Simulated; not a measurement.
# In4As4Ca2, a composed functional: a self-consistent calculation at fixed positions

Program: an electronic-structure code (development build), plane waves with its own PAW datasets. The cell is a known structure type with other elements put in, at an estimated volume, with no exact symmetry. It was generated, and needn't be a real material.

## Input

Lengths are in Å, energies in eV and positions fractional. Keys for the starting density, mixing and convergence are left out.

```yaml
crystal:
  lattice:
    - [4.46551802, 0.00241672, -0.04113989]
    - [-2.23066651, 3.57299548, -0.13041592]
    - [-0.17579847, -0.74500142, 18.30490046]
  atoms:
    - { symbol: In, position: [0.318289, 0.665999, 0.177971] }
    - { symbol: In, position: [0.672439, 0.341667, 0.672406] }
    - { symbol: In, position: [0.336997, 0.657717, 0.320637] }
    - { symbol: In, position: [0.673716, 0.350488, 0.825188] }
    - { symbol: As, position: [0.32618, 0.651765, 0.601738] }
    - { symbol: As, position: [0.641504, 0.312533, 0.104151] }
    - { symbol: As, position: [0.318793, 0.674428, 0.898139] }
    - { symbol: As, position: [0.68186, 0.361364, 0.390365] }
    - { symbol: Ca, position: [0.004225, 0.020262, 0.001743] }
    - { symbol: Ca, position: [0.010339, 0.964031, 0.498194] }
kpoints:
  mp_grid: { grid: [5, 5, 1], shift: [0.0, 0.5, 0.0] }
magnetization:
  spin_polarized: false
scf:
  occupations: { method: gaussian, width: 0.0878 }
  lower_state_search: "off"
hamiltonian:
  pseudopotentials: { kind: paw }
  xc: { exchange: { slater: 0.85, rpbe: 0.15 }, correlation: lyp }
basis:
  ecutwfc: 420
```

## Result

- Free energy: -44266.9962 eV per cell, -4426.6996 eV per atom (its zero depends on the PAW datasets)
- Energy extrapolated to zero smearing: -44266.9941 eV per cell
- Valence electrons: 132
- k-points at the start of the run: 13
- Spin: not polarised

Electrons near each atom are the smooth valence density's integral over a sphere (radii in Å: In 1.40, As 1.40, Ca 1.40). The spheres may overlap, only waves up to 11 Å⁻¹ are summed, and the values aren't ionic charges.

| Atom | Electrons |
|---|---|
| In 1 | 11.45 |
| In 2 | 11.42 |
| In 3 | 11.47 |
| In 4 | 11.40 |
| As 5 | 14.03 |
| As 6 | 14.00 |
| As 7 | 14.00 |
| As 8 | 14.03 |
| Ca 9 | 8.39 |
| Ca 10 | 8.40 |

Long-wave Fourier components of the smooth valence density, as its integral over the cell times exp(-iG·r), in electrons:

| h k l | d, Å | Re | Im |
|---|---|---|---|
| 0 0 1 | 18.255 | 0.25 | -1.33 |
| 0 0 2 | 9.127 | 3.96 | -0.10 |
| 0 0 3 | 6.085 | 1.22 | 2.55 |
| 0 0 4 | 4.564 | -39.5 | -1.84 |
| 1 -1 0 | 3.784 | -27.4 | -2.92 |
| 1 0 0 | 3.784 | -25.9 | -1.83 |
| 1 0 -1 | 3.750 | 2.53 | -2.74 |
| 1 -1 1 | 3.726 | 1.39 | 1.04 |
| 1 -1 -1 | 3.685 | -5.57 | 1.65 |
| 1 0 1 | 3.662 | -4.88 | 0.13 |
| 0 0 5 | 3.651 | -0.17 | 0.82 |
| 1 0 -2 | 3.572 | 18.5 | -3.60 |
| 0 1 0 | 3.565 | -29.6 | 1.27 |
| 0 1 -1 | 3.555 | 0.73 | -2.44 |

This state isn't known to be the ground state.
